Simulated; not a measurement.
# Al2Zr6, PBE: a self-consistent calculation at fixed positions

Program: an electronic-structure code (development build), plane waves with its own PAW datasets. The cell is a slab in vacuum. It was generated, and needn't be a real material.

## Input

Lengths are in Å, energies in eV and positions fractional. Keys for the starting density, mixing and convergence are left out.

```yaml
crystal:
  lattice:
    - [4.308361, 0.0, 0.0]
    - [0.02405, 4.289797, 0.0]
    - [0.0, 0.0, 23.74729667]
  atoms:
    - { symbol: Al, position: [0.037539, 0.023495, 0.46223307] }
    - { symbol: Al, position: [0.040684, 0.98494, 0.6344508] }
    - { symbol: Zr, position: [0.513548, 0.509895, 0.45995904] }
    - { symbol: Zr, position: [0.568217, 0.497281, 0.64206452] }
    - { symbol: Zr, position: [0.47869, 0.028532, 0.36844472] }
    - { symbol: Zr, position: [0.532922, 0.958908, 0.54914813] }
    - { symbol: Zr, position: [0.045914, 0.478766, 0.35793548] }
    - { symbol: Zr, position: [0.002853, 0.490951, 0.54736324] }
kpoints:
  mp_grid: { grid: [4, 4, 1], shift: [0.0, 0.0, 0.0] }
magnetization:
  spin_polarized: false
scf:
  occupations: { method: fermi_dirac }
  lower_state_search: "off"
hamiltonian:
  pseudopotentials: { kind: paw }
  xc: pbe
efield:
  axis: 3
  dipole_correction: true
basis:
  ecutwfc: 420
```

## Result

- Free energy: -26175.6402 eV per cell, -3271.9550 eV per atom (its zero depends on the PAW datasets)
- Energy extrapolated to zero smearing: -26175.4680 eV per cell
- Valence electrons: 78
- k-points at the start of the run: 10
- Spin: not polarised

Electrons near each atom are the smooth valence density's integral over a sphere (radii in Å: Al 1.40, Zr 1.40). The spheres may overlap, only waves up to 11 Å⁻¹ are summed, and the values aren't ionic charges.

| Atom | Electrons |
|---|---|
| Al 1 | 2.21 |
| Al 2 | 2.08 |
| Zr 3 | 10.20 |
| Zr 4 | 9.96 |
| Zr 5 | 10.13 |
| Zr 6 | 10.26 |
| Zr 7 | 10.04 |
| Zr 8 | 10.28 |

Long-wave Fourier components of the smooth valence density, as its integral over the cell times exp(-iG·r), in electrons:

| h k l | d, Å | Re | Im |
|---|---|---|---|
| 0 0 1 | 23.747 | -61.8 | -3.09 |
| 0 0 2 | 11.874 | 25.1 | 2.37 |
| 0 0 3 | 7.916 | 6.63 | 2.80 |
| 0 0 4 | 5.937 | -16.2 | -9.52 |
| 0 0 5 | 4.750 | 6.06 | 13.6 |
| 1 0 0 | 4.308 | -13.1 | 1.51 |
| 0 1 0 | 4.290 | -13.8 | -0.62 |
| 1 0 1 | 4.239 | 5.41 | -4.56 |
| 1 0 -1 | 4.239 | 16.2 | 1.54 |
| 0 1 1 | 4.221 | 8.34 | -3.32 |
| 0 1 -1 | 4.221 | 13.0 | 2.97 |
| 1 0 2 | 4.050 | 1.59 | 3.57 |
| 1 0 -2 | 4.050 | -12.2 | -0.65 |
| 0 1 2 | 4.035 | -0.57 | 5.17 |

This state isn't known to be the ground state.
